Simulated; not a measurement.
# Ir, r2SCAN: a self-consistent calculation at fixed positions

Program: an electronic-structure code (development build), plane waves with its own PAW datasets. The system is an isolated atom, molecule or cluster in a periodic box.

## Input

Lengths are in Å, energies in eV and positions fractional. Keys for the starting density, mixing and convergence are left out.

```yaml
crystal:
  lattice:
    - [8.560202, 0.0, 0.0]
    - [0.0, 8.560202, 0.0]
    - [0.0, 0.0, 8.560202]
  atoms:
    - { symbol: Ir, position: [0.5, 0.5, 0.5], spin: 3.0 }
kpoints:
  mp_grid: { grid: [1, 1, 1], shift: [0.0, 0.0, 0.0] }
magnetization:
  spin_polarized: true
scf:
  occupations: { method: gaussian, width: 0.0352 }
hamiltonian:
  pseudopotentials: { kind: paw }
  xc: r2scan
basis:
  ecutwfc: 500
```

## Result

- Free energy: -11941.6118 eV per cell, -11941.6118 eV per atom (its zero depends on the PAW datasets)
- Energy extrapolated to zero smearing: -11941.6118 eV per cell
- Valence electrons: 17
- k-points at the start of the run: 1 (the crystal's symmetry wasn't imposed)
- Spin: collinear
- Total spin moment of the cell: about 3.0 μB

Electrons near each atom are the smooth valence density's integral over a sphere (radii in Å: Ir 1.40). The spheres may overlap, only waves up to 11 Å⁻¹ are summed, and the values aren't ionic charges. The spin moments are the program's own, from other spheres that don't overlap.

| Atom | Electrons | Spin moment, μB |
|---|---|---|
| Ir 1 | 15.26 | 3.00 |

Long-wave Fourier components of the smooth valence density, as its integral over the cell times exp(-iG·r), in electrons:

| h k l | d, Å | Re | Im |
|---|---|---|---|
| 0 0 1 | 8.560 | -15.8 | 0.00 |
| 0 1 0 | 8.560 | -15.7 | 0.00 |
| 1 0 0 | 8.560 | -15.7 | 0.00 |
| 0 1 1 | 6.053 | 14.7 | 0.00 |
| 0 1 -1 | 6.053 | 14.6 | 0.00 |
| 1 0 1 | 6.053 | 14.7 | 0.00 |
| 1 0 -1 | 6.053 | 14.5 | 0.00 |
| 1 1 0 | 6.053 | 14.7 | 0.00 |
| 1 -1 0 | 6.053 | 14.5 | 0.00 |
| 1 1 1 | 4.942 | -13.9 | 0.00 |
| 1 1 -1 | 4.942 | -13.6 | 0.00 |
| 1 -1 1 | 4.942 | -13.6 | 0.00 |
| 1 -1 -1 | 4.942 | -13.6 | 0.00 |
| 0 0 2 | 4.280 | 12.8 | 0.00 |

This state isn't known to be the ground state.
